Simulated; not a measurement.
# Cl6K2Nb, a composed functional: a self-consistent calculation at fixed positions

Program: an electronic-structure code (development build), plane waves with its own PAW datasets. The cell is a known structure type with other elements put in, at an estimated volume. It was generated, and needn't be a real material.

## Input

Lengths are in Å, energies in eV and positions fractional. Keys for the starting density, mixing and convergence are left out.

```yaml
crystal:
  lattice:
    - [0.0, 4.90823797, 4.90823797]
    - [4.90823797, 0.0, 4.90823797]
    - [4.90823797, 4.90823797, 0.0]
  atoms:
    - { symbol: Cl, position: [0.76, 0.24, 0.24] }
    - { symbol: Cl, position: [0.24, 0.76, 0.24] }
    - { symbol: Cl, position: [0.24, 0.76, 0.76] }
    - { symbol: Cl, position: [0.76, 0.24, 0.76] }
    - { symbol: Cl, position: [0.24, 0.24, 0.76] }
    - { symbol: Cl, position: [0.76, 0.76, 0.24] }
    - { symbol: K, position: [0.25, 0.25, 0.25] }
    - { symbol: K, position: [0.75, 0.75, 0.75] }
    - { symbol: Nb, position: [0.0, 0.0, 0.0] }
kpoints:
  mp_grid: { grid: [3, 3, 3], shift: [0.0, 0.0, 0.0] }
magnetization:
  spin_polarized: false
scf:
  occupations: { method: fermi_dirac }
  lower_state_search: "off"
hamiltonian:
  pseudopotentials: { kind: paw }
  xc: { exchange: r2scan, correlation: pbesol }
basis:
  ecutwfc: 500
```

## Result

- Free energy: -14198.7040 eV per cell, -1577.6338 eV per atom (its zero depends on the PAW datasets)
- Energy extrapolated to zero smearing: -14198.6011 eV per cell
- Valence electrons: 73
- k-points at the start of the run: 4
- Spin: not polarised

Electrons near each atom are the smooth valence density's integral over a sphere (radii in Å: Cl 1.28, K 1.40, Nb 1.40). The spheres may overlap, only waves up to 11 Å⁻¹ are summed, and the values aren't ionic charges.

| Atom | Electrons |
|---|---|
| Cl 1 | 6.32 |
| Cl 2 | 6.32 |
| Cl 3 | 6.32 |
| Cl 4 | 6.32 |
| Cl 5 | 6.32 |
| Cl 6 | 6.32 |
| K 7 | 7.79 |
| K 8 | 7.79 |
| Nb 9 | 11.46 |

Long-wave Fourier components of the smooth valence density, as its integral over the cell times exp(-iG·r), in electrons:

| h k l | d, Å | Re | Im |
|---|---|---|---|
| 0 0 1 | 5.668 | 12.5 | 0.00 |
| 0 1 0 | 5.668 | 12.5 | 0.00 |
| 1 0 0 | 5.668 | 12.5 | 0.00 |
| 1 1 1 | 5.668 | 12.5 | 0.00 |
| 0 1 1 | 4.908 | 7.01 | 0.00 |
| 1 0 1 | 4.908 | 7.01 | 0.00 |
| 1 1 0 | 4.908 | 7.01 | 0.00 |
| 1 1 2 | 3.471 | 10.6 | 0.00 |
| 1 2 1 | 3.471 | 10.6 | 0.00 |
| 1 -1 0 | 3.471 | 10.6 | 0.00 |
| 2 1 1 | 3.471 | 10.6 | 0.00 |
| 0 1 -1 | 3.471 | 10.6 | 0.00 |
| 1 0 -1 | 3.471 | 10.6 | 0.00 |
| 0 1 2 | 2.960 | 6.10 | 0.00 |

This state isn't known to be the ground state.
